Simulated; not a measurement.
# Cd2Cl6, PBE: a self-consistent calculation at fixed positions

Program: an electronic-structure code (development build), plane waves with its own PAW datasets. The cell is a known structure type with other elements put in, then strained and with its atoms displaced. It was generated, and needn't be a real material.

## Input

Lengths are in Å, energies in eV and positions fractional. Keys for the starting density, mixing and convergence are left out.

```yaml
crystal:
  lattice:
    - [2.788603, -2.190035, -5.308956]
    - [0.018317, 3.56421, -5.312528]
    - [4.531452, 5.759966, -0.025299]
  atoms:
    - { symbol: Cd, position: [0.198951, 0.609216, 0.58941] }
    - { symbol: Cd, position: [0.811023, 0.401279, 0.406055] }
    - { symbol: Cl, position: [0.432788, 0.820913, 0.243254] }
    - { symbol: Cl, position: [0.755349, 0.186867, 0.240009] }
    - { symbol: Cl, position: [0.070722, 0.496512, 0.247254] }
    - { symbol: Cl, position: [0.562059, 0.19179, 0.755873] }
    - { symbol: Cl, position: [0.249013, 0.827459, 0.744853] }
    - { symbol: Cl, position: [0.946863, 0.486756, 0.764893] }
kpoints:
  mp_grid: { grid: [4, 4, 3], shift: [0.5, 0.0, 0.5] }
magnetization:
  spin_polarized: false
scf:
  occupations: { method: fermi_dirac, width: 0.0118 }
  lower_state_search: "off"
hamiltonian:
  pseudopotentials: { kind: paw }
  xc: pbe
basis:
  ecutwfc: 420
```

## Result

- Free energy: -22988.1013 eV per cell, -2873.5127 eV per atom (its zero depends on the PAW datasets)
- Energy extrapolated to zero smearing: -22988.0966 eV per cell
- Valence electrons: 82
- k-points at the start of the run: 24
- Spin: not polarised

Electrons near each atom are the smooth valence density's integral over a sphere (radii in Å: Cd 1.40, Cl 1.28). The spheres may overlap, only waves up to 11 Å⁻¹ are summed, and the values aren't ionic charges.

| Atom | Electrons |
|---|---|
| Cd 1 | 18.99 |
| Cd 2 | 18.98 |
| Cl 3 | 6.16 |
| Cl 4 | 6.13 |
| Cl 5 | 6.21 |
| Cl 6 | 6.19 |
| Cl 7 | 6.16 |
| Cl 8 | 6.16 |

Long-wave Fourier components of the smooth valence density, as its integral over the cell times exp(-iG·r), in electrons:

| h k l | d, Å | Re | Im |
|---|---|---|---|
| 0 0 1 | 6.307 | -28.6 | -0.44 |
| 0 1 1 | 5.324 | 11.5 | -0.63 |
| 1 1 0 | 5.305 | 10.1 | -1.23 |
| 1 0 0 | 5.303 | 12.0 | -1.12 |
| 1 1 1 | 4.790 | -27.9 | 1.31 |
| 1 0 -1 | 4.774 | -28.8 | 1.84 |
| 0 1 0 | 4.766 | -28.2 | -0.05 |
| 0 1 2 | 3.608 | 8.99 | -0.34 |
| 1 0 1 | 3.592 | 8.82 | 0.37 |
| 1 1 -1 | 3.586 | 9.45 | -0.64 |
| 1 2 1 | 3.199 | 17.3 | -1.91 |
| 1 -1 -1 | 3.193 | 15.9 | -0.39 |
| 2 1 0 | 3.192 | 16.5 | -2.13 |
| 0 0 2 | 3.154 | -10.9 | 0.14 |

This state isn't known to be the ground state.
